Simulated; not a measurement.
# Hf2Li4F12, r2SCAN: a self-consistent calculation at fixed positions

Program: an electronic-structure code (development build), plane waves with its own PAW datasets. The cell is a slab in vacuum. It was generated, and needn't be a real material.

## Input

Lengths are in Å, energies in eV and positions fractional. Keys for the starting density, mixing and convergence are left out.

```yaml
crystal:
  lattice:
    - [4.617856, 0.0, 0.0]
    - [-3.4e-05, 5.038771, 0.0]
    - [0.0, 0.0, 17.493535]
  atoms:
    - { symbol: Hf, position: [0.985537, 0.082538, 0.047658] }
    - { symbol: Hf, position: [0.96628, 0.62237, 0.295963] }
    - { symbol: Li, position: [0.495097, 0.558061, 0.140161] }
    - { symbol: Li, position: [0.492988, 0.031987, 0.370543] }
    - { symbol: Li, position: [0.570117, 0.094714, 0.215062] }
    - { symbol: Li, position: [0.460838, 0.633328, 0.470468] }
    - { symbol: F, position: [0.254591, 0.232857, 0.117587] }
    - { symbol: F, position: [0.193579, 0.754291, 0.374163] }
    - { symbol: F, position: [0.270675, 0.750346, 0.033868] }
    - { symbol: F, position: [0.220744, 0.262108, 0.292741] }
    - { symbol: F, position: [0.242309, 0.748248, 0.218126] }
    - { symbol: F, position: [0.256532, 0.207046, 0.462669] }
    - { symbol: F, position: [0.749061, 0.908141, 0.119503] }
    - { symbol: F, position: [0.762019, 0.390087, 0.364665] }
    - { symbol: F, position: [0.739475, 0.427184, 0.035305] }
    - { symbol: F, position: [0.739961, 0.91198, 0.299872] }
    - { symbol: F, position: [0.756488, 0.47918, 0.212729] }
    - { symbol: F, position: [0.705964, 0.922288, 0.458927] }
kpoints:
  mp_grid: { grid: [4, 4, 1], shift: [0.0, 0.0, 0.0] }
magnetization:
  spin_polarized: false
scf:
  occupations: { method: fermi_dirac }
  lower_state_search: "off"
hamiltonian:
  pseudopotentials: { kind: paw }
  xc: r2scan
basis:
  ecutwfc: 500
```

## Result

- Free energy: -42024.0462 eV per cell, -2334.6692 eV per atom (its zero depends on the PAW datasets)
- Energy extrapolated to zero smearing: -42023.9385 eV per cell
- Valence electrons: 148
- k-points at the start of the run: 10
- Spin: not polarised

Electrons near each atom are the smooth valence density's integral over a sphere (radii in Å: Hf 1.40, Li 1.40, F 0.96). The spheres may overlap, only waves up to 11 Å⁻¹ are summed, and the values aren't ionic charges.

| Atom | Electrons |
|---|---|
| Hf 1 | 24.23 |
| Hf 2 | 25.36 |
| Li 3 | 3.43 |
| Li 4 | 3.78 |
| Li 5 | 2.96 |
| Li 6 | 2.78 |
| F 7 | 6.79 |
| F 8 | 6.85 |
| F 9 | 6.70 |
| F 10 | 6.74 |
| F 11 | 6.81 |
| F 12 | 6.56 |
| F 13 | 6.80 |
| F 14 | 6.79 |
| F 15 | 6.71 |
| F 16 | 6.93 |
| F 17 | 6.87 |
| F 18 | 6.65 |

Long-wave Fourier components of the smooth valence density, as its integral over the cell times exp(-iG·r), in electrons:

| h k l | d, Å | Re | Im |
|---|---|---|---|
| 0 0 1 | 17.494 | 14.3 | -92.7 |
| 0 0 2 | 8.747 | -0.03 | 2.14 |
| 0 0 3 | 5.831 | 32.3 | -21.8 |
| 0 1 0 | 5.039 | 5.17 | 7.46 |
| 0 1 1 | 4.842 | 25.2 | -2.44 |
| 0 1 -1 | 4.842 | -0.13 | -19.0 |
| 1 0 0 | 4.618 | 33.7 | 6.75 |
| 1 0 1 | 4.465 | 20.3 | -21.1 |
| 1 0 -1 | 4.465 | 8.31 | 23.8 |
| 0 0 4 | 4.373 | 18.2 | -39.3 |
| 0 1 2 | 4.366 | 16.3 | -34.2 |
| 0 1 -2 | 4.366 | 41.3 | -5.62 |
| 1 0 2 | 4.084 | -4.89 | -2.07 |
| 1 0 -2 | 4.084 | -2.54 | -5.93 |

This state isn't known to be the ground state.
